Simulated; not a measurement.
# Zn2Si2Eu2, PBE: a self-consistent calculation at fixed positions

Program: an electronic-structure code (development build), plane waves with its own PAW datasets. The cell matches entry 1527808 of the Crystallography Open Database, at 1.026 times its volume per atom.

## Input

Lengths are in Å, energies in eV and positions fractional. Keys for the starting density, mixing and convergence are left out.

```yaml
crystal:
  lattice:
    - [4.33920139, 0.0, 0.0]
    - [-2.16960069, 3.75785734, 0.0]
    - [0.0, 0.0, 8.69050655]
  atoms:
    - { symbol: Zn, position: [0.3333, 0.6667, 0.25] }
    - { symbol: Zn, position: [0.6666, 0.3333, 0.75] }
    - { symbol: Si, position: [0.3333, 0.6667, 0.75] }
    - { symbol: Si, position: [0.6666, 0.3333, 0.25] }
    - { symbol: Eu, position: [0.0, 0.0, 0.0] }
    - { symbol: Eu, position: [0.0, 0.0, 0.5] }
kpoints:
  mp_grid: { grid: [5, 5, 2], shift: [0.0, 0.0, 0.0] }
magnetization:
  spin_polarized: true
scf:
  occupations: { method: fermi_dirac, width: 0.0725 }
hamiltonian:
  pseudopotentials: { kind: paw }
  xc: pbe
basis:
  ecutwfc: 420
```

## Result

- Free energy: -25445.6625 eV per cell, -4240.9437 eV per atom (its zero depends on the PAW datasets)
- Energy extrapolated to zero smearing: -25445.6010 eV per cell
- Valence electrons: 66
- k-points at the start of the run: 18
- Spin: collinear
- Total spin moment of the cell: about 14.1 μB

Electrons near each atom are the smooth valence density's integral over a sphere (radii in Å: Zn 1.40, Si 1.40, Eu 1.40). The spheres may overlap, only waves up to 11 Å⁻¹ are summed, and the values aren't ionic charges. The spin moments are the program's own, from other spheres that don't overlap.

| Atom | Electrons | Spin moment, μB |
|---|---|---|
| Zn 1 | 11.37 | 0.02 |
| Zn 2 | 11.37 | 0.02 |
| Si 3 | 3.26 | -0.05 |
| Si 4 | 3.26 | -0.05 |
| Eu 5 | 14.71 | 6.77 |
| Eu 6 | 14.71 | 6.77 |

Long-wave Fourier components of the smooth valence density, as its integral over the cell times exp(-iG·r), in electrons:

| h k l | d, Å | Re | Im |
|---|---|---|---|
| 0 0 2 | 4.345 | 0.65 | 0.00 |
| 1 0 0 | 3.758 | 11.7 | 0.00 |
| 1 -1 0 | 3.758 | 11.7 | 0.00 |
| 0 1 0 | 3.758 | 11.7 | 0.00 |
| 1 0 1 | 3.449 | -13.0 | 0.00 |
| 1 0 -1 | 3.449 | 13.0 | 0.00 |
| 1 -1 1 | 3.449 | 13.0 | 0.00 |
| 1 -1 -1 | 3.449 | -13.0 | 0.00 |
| 0 1 1 | 3.449 | 13.0 | 0.00 |
| 0 1 -1 | 3.449 | -13.0 | 0.00 |
| 1 0 2 | 2.842 | 27.5 | 0.00 |
| 1 0 -2 | 2.842 | 27.5 | 0.00 |
| 1 -1 2 | 2.842 | 27.5 | 0.00 |
| 1 -1 -2 | 2.842 | 27.5 | 0.00 |

This state isn't known to be the ground state.
